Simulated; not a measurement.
# F4I2Ca2, PBE: a self-consistent calculation at fixed positions

Program: an electronic-structure code (development build), plane waves with its own PAW datasets. The cell is a known structure type with other elements put in, then strained and with its atoms displaced. It was generated, and needn't be a real material.

## Input

Lengths are in Å, energies in eV and positions fractional. Keys for the starting density, mixing and convergence are left out.

```yaml
crystal:
  lattice:
    - [2.771107, 2.748537, 0.004794]
    - [2.779226, -2.756656, 0.035542]
    - [-0.102271, 0.07796, -14.057956]
  atoms:
    - { symbol: F, position: [0.235989, 0.258284, 0.996731] }
    - { symbol: F, position: [0.750131, 0.780682, 0.000751] }
    - { symbol: I, position: [0.269672, 0.743163, 0.899639] }
    - { symbol: I, position: [0.726049, 0.270992, 0.090987] }
    - { symbol: F, position: [0.226277, 0.238805, 0.499017] }
    - { symbol: F, position: [0.726338, 0.767086, 0.489784] }
    - { symbol: Ca, position: [0.234208, 0.736468, 0.600703] }
    - { symbol: Ca, position: [0.754208, 0.193535, 0.403177] }
kpoints:
  mp_grid: { grid: [5, 5, 2], shift: [0.0, 0.0, 0.5] }
magnetization:
  spin_polarized: false
scf:
  occupations: { method: fermi_dirac }
  lower_state_search: "off"
hamiltonian:
  pseudopotentials: { kind: paw }
  xc: pbe
basis:
  ecutwfc: 420
```

## Result

- Free energy: -21890.9944 eV per cell, -2736.3743 eV per atom (its zero depends on the PAW datasets)
- Energy extrapolated to zero smearing: -21890.8570 eV per cell
- Valence electrons: 82
- k-points at the start of the run: 25
- Spin: not polarised

Electrons near each atom are the smooth valence density's integral over a sphere (radii in Å: F 0.96, I 1.40, Ca 1.40). The spheres may overlap, only waves up to 11 Å⁻¹ are summed, and the values aren't ionic charges.

| Atom | Electrons |
|---|---|
| F 1 | 6.68 |
| F 2 | 6.68 |
| I 3 | 14.89 |
| I 4 | 14.89 |
| F 5 | 6.72 |
| F 6 | 6.73 |
| Ca 7 | 8.31 |
| Ca 8 | 8.47 |

Long-wave Fourier components of the smooth valence density, as its integral over the cell times exp(-iG·r), in electrons:

| h k l | d, Å | Re | Im |
|---|---|---|---|
| 0 0 1 | 14.056 | 11.8 | 0.63 |
| 0 0 2 | 7.028 | 43.1 | 1.67 |
| 0 0 3 | 4.685 | -2.42 | -1.74 |
| 0 1 0 | 3.914 | 1.57 | 0.34 |
| 1 0 0 | 3.903 | -1.93 | 0.03 |
| 0 1 -1 | 3.788 | 16.8 | 0.58 |
| 1 0 -1 | 3.763 | -24.1 | -0.21 |
| 1 0 1 | 3.758 | 18.5 | 0.65 |
| 0 1 1 | 3.753 | -23.5 | -1.72 |
| 0 0 4 | 3.514 | -3.19 | 0.57 |
| 0 1 -2 | 3.446 | 11.5 | -4.93 |
| 1 0 -2 | 3.416 | -8.84 | 1.75 |
| 1 0 2 | 3.409 | 8.24 | 1.16 |
| 0 1 2 | 3.393 | -8.05 | 1.91 |

This state isn't known to be the ground state.
